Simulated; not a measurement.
# NMo, a composed functional: a self-consistent calculation at fixed positions

Program: an electronic-structure code (development build), plane waves with its own PAW datasets. The cell is a known structure type with other elements put in, then strained and with its atoms displaced. It was generated, and needn't be a real material.

## Input

Lengths are in Å, energies in eV and positions fractional. Keys for the starting density, mixing and convergence are left out.

```yaml
crystal:
  lattice:
    - [-0.044431, 2.267059, 2.103809]
    - [2.164464, 0.005589, 2.053788]
    - [2.247245, 2.299819, -0.077191]
  atoms:
    - { symbol: "N", position: [0.49149, 0.549996, 0.444565] }
    - { symbol: Mo, position: [0.998915, 0.025702, 0.988054] }
kpoints:
  mp_grid: { grid: [7, 7, 7], shift: [0.5, 0.5, 0.0] }
magnetization:
  spin_polarized: false
scf:
  occupations: { method: fermi_dirac }
  lower_state_search: "off"
hamiltonian:
  pseudopotentials: { kind: paw }
  xc: { exchange: r2scan, correlation: pbesol }
basis:
  ecutwfc: 500
```

## Result

- Free energy: -5360.9797 eV per cell, -2680.4899 eV per atom (its zero depends on the PAW datasets)
- Energy extrapolated to zero smearing: -5360.9514 eV per cell
- Valence electrons: 19
- k-points at the start of the run: 172
- Spin: not polarised

Electrons near each atom are the smooth valence density's integral over a sphere (radii in Å: N 1.02, Mo 1.40). The spheres may overlap, only waves up to 11 Å⁻¹ are summed, and the values aren't ionic charges.

| Atom | Electrons |
|---|---|
| N 1 | 5.08 |
| Mo 2 | 12.87 |

Long-wave Fourier components of the smooth valence density, as the integral over the cell of the density times exp(-iG·r), in electrons:

| h k l | d, Å | Re | Im |
|---|---|---|---|
| 0 0 1 | 2.622 | 3.75 | -0.58 |
| 1 0 0 | 2.572 | 3.48 | -0.12 |
| 1 1 1 | 2.498 | 3.31 | -0.76 |
| 0 1 0 | 2.491 | 3.37 | -0.09 |
| 1 0 1 | 2.280 | 7.79 | 1.44 |
| 0 1 1 | 2.225 | 7.67 | -0.37 |
| 1 1 0 | 2.115 | 6.93 | -1.32 |
| 1 1 2 | 1.606 | 3.85 | 0.55 |
| 1 -1 0 | 1.579 | 3.67 | 0.88 |
| 1 0 -1 | 1.579 | 3.71 | -0.54 |
| 0 1 -1 | 1.560 | 3.30 | -1.31 |
| 2 1 1 | 1.542 | 3.48 | -0.01 |
| 1 2 1 | 1.490 | 3.05 | -0.74 |
| 1 0 2 | 1.381 | 1.05 | -0.25 |

This state isn't known to be the ground state.
